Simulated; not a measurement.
# Mn4Se8Cs8, BLYP +U: a self-consistent calculation at fixed positions

Program: an electronic-structure code (development build), plane waves with its own PAW datasets. The cell is strained, with displaced atoms. It was generated, and needn't be a real material.

## Input

Lengths are in Å, energies in eV and positions fractional. Keys for the starting density, mixing and convergence are left out.

```yaml
crystal:
  lattice:
    - [-3.890218, -7.372768, 10.268411]
    - [7.707145, 0.03371, -0.00366]
    - [3.883772, 7.402432, 3.441552]
  atoms:
    - { symbol: Mn, position: [0.126949, 0.960453, 0.14038], spin: 4.5 }
    - { symbol: Mn, position: [0.652676, 0.013467, 0.614699], spin: -4.5 }
    - { symbol: Mn, position: [0.394024, 0.009975, 0.371044], spin: 4.5 }
    - { symbol: Mn, position: [0.846382, 0.962085, 0.862915], spin: -4.5 }
    - { symbol: Se, position: [0.041481, 0.215734, 0.898145], spin: 0.0 }
    - { symbol: Se, position: [0.559173, 0.256517, 0.34646], spin: 0.0 }
    - { symbol: Se, position: [0.458513, 0.721832, 0.635035], spin: 0.0 }
    - { symbol: Se, position: [0.954569, 0.762665, 0.114669], spin: 0.0 }
    - { symbol: Se, position: [0.213443, 0.0378, 0.446969], spin: 0.0 }
    - { symbol: Se, position: [0.703531, 0.078367, 0.89885], spin: 0.0 }
    - { symbol: Se, position: [0.286657, 0.926957, 0.095099], spin: 0.0 }
    - { symbol: Se, position: [0.810206, 0.904722, 0.607848], spin: 0.0 }
    - { symbol: Cs, position: [0.440995, 0.186362, 0.767433], spin: 0.0 }
    - { symbol: Cs, position: [0.925194, 0.224096, 0.222195], spin: 0.0 }
    - { symbol: Cs, position: [0.061393, 0.813258, 0.784836], spin: 0.0 }
    - { symbol: Cs, position: [0.584472, 0.796133, 0.273937], spin: 0.0 }
    - { symbol: Cs, position: [0.312228, 0.44679, 0.052401], spin: 0.0 }
    - { symbol: Cs, position: [0.822233, 0.429347, 0.553316], spin: 0.0 }
    - { symbol: Cs, position: [0.184292, 0.546783, 0.4376], spin: 0.0 }
    - { symbol: Cs, position: [0.644296, 0.530269, 0.970172], spin: 0.0 }
kpoints:
  mp_grid: { grid: [2, 3, 3], shift: [0.0, 0.5, 0.5] }
magnetization:
  spin_polarized: true
scf:
  occupations: { method: gaussian, width: 0.119 }
hamiltonian:
  pseudopotentials: { kind: paw }
  xc: blyp
  hubbard:
    projectors: all-electron-ortho-atomic
    sites: [{ species: Mn, l: d, u_eff: 4.32 }]
basis:
  ecutwfc: 420
```

## Result

- Free energy: -104994.9478 eV per cell, -5249.7474 eV per atom (its zero depends on the PAW datasets)
- Energy extrapolated to zero smearing: -104994.9478 eV per cell
- Valence electrons: 260
- k-points at the start of the run: 10
- Spin: collinear

Electrons near each atom are the smooth valence density's integral over a sphere (radii in Å: Mn 1.40, Se 1.40, Cs 1.40). The spheres may overlap, only waves up to 11 Å⁻¹ are summed, and the values aren't ionic charges. The spin moments are the program's own, from other spheres that don't overlap.

| Atom | Electrons | Spin moment, μB |
|---|---|---|
| Mn 1 | 14.21 | 4.13 |
| Mn 2 | 13.95 | -4.34 |
| Mn 3 | 13.94 | 4.29 |
| Mn 4 | 14.16 | -4.20 |
| Se 5 | 15.09 | 0.00 |
| Se 6 | 15.15 | 0.00 |
| Se 7 | 15.04 | 0.00 |
| Se 8 | 15.22 | 0.00 |
| Se 9 | 14.97 | 0.03 |
| Se 10 | 15.11 | -0.03 |
| Se 11 | 15.15 | 0.02 |
| Se 12 | 15.17 | -0.03 |
| Cs 13 | 6.69 | 0.00 |
| Cs 14 | 6.69 | 0.00 |
| Cs 15 | 6.70 | 0.00 |
| Cs 16 | 6.67 | 0.00 |
| Cs 17 | 6.68 | 0.01 |
| Cs 18 | 6.69 | -0.01 |
| Cs 19 | 6.69 | 0.01 |
| Cs 20 | 6.69 | 0.00 |

Long-wave Fourier components of the smooth valence density, as its integral over the cell times exp(-iG·r), in electrons:

| h k l | d, Å | Re | Im |
|---|---|---|---|
| 1 0 0 | 12.413 | -0.66 | 5.98 |
| 0 0 1 | 8.009 | 4.40 | 0.58 |
| 1 0 -1 | 7.378 | 84.8 | -3.31 |
| 1 -1 -1 | 6.856 | 82.4 | -14.3 |
| 0 1 0 | 6.807 | 90.4 | 6.97 |
| 0 1 1 | 6.562 | -1.05 | 4.44 |
| 1 -1 0 | 6.545 | 2.56 | -6.13 |
| 1 0 1 | 6.227 | -1.96 | 1.30 |
| 2 0 0 | 6.207 | -5.11 | -2.50 |
| 2 -1 -1 | 5.564 | -4.45 | 4.02 |
| 1 1 0 | 5.521 | 11.2 | 8.96 |
| 2 0 -1 | 5.413 | 13.4 | 4.00 |
| 2 -1 0 | 5.125 | -8.97 | 1.00 |
| 1 1 1 | 5.120 | -3.23 | 3.72 |

A later search on this cell and these settings reached a state 12 meV per atom lower, so the state above isn't the ground state.
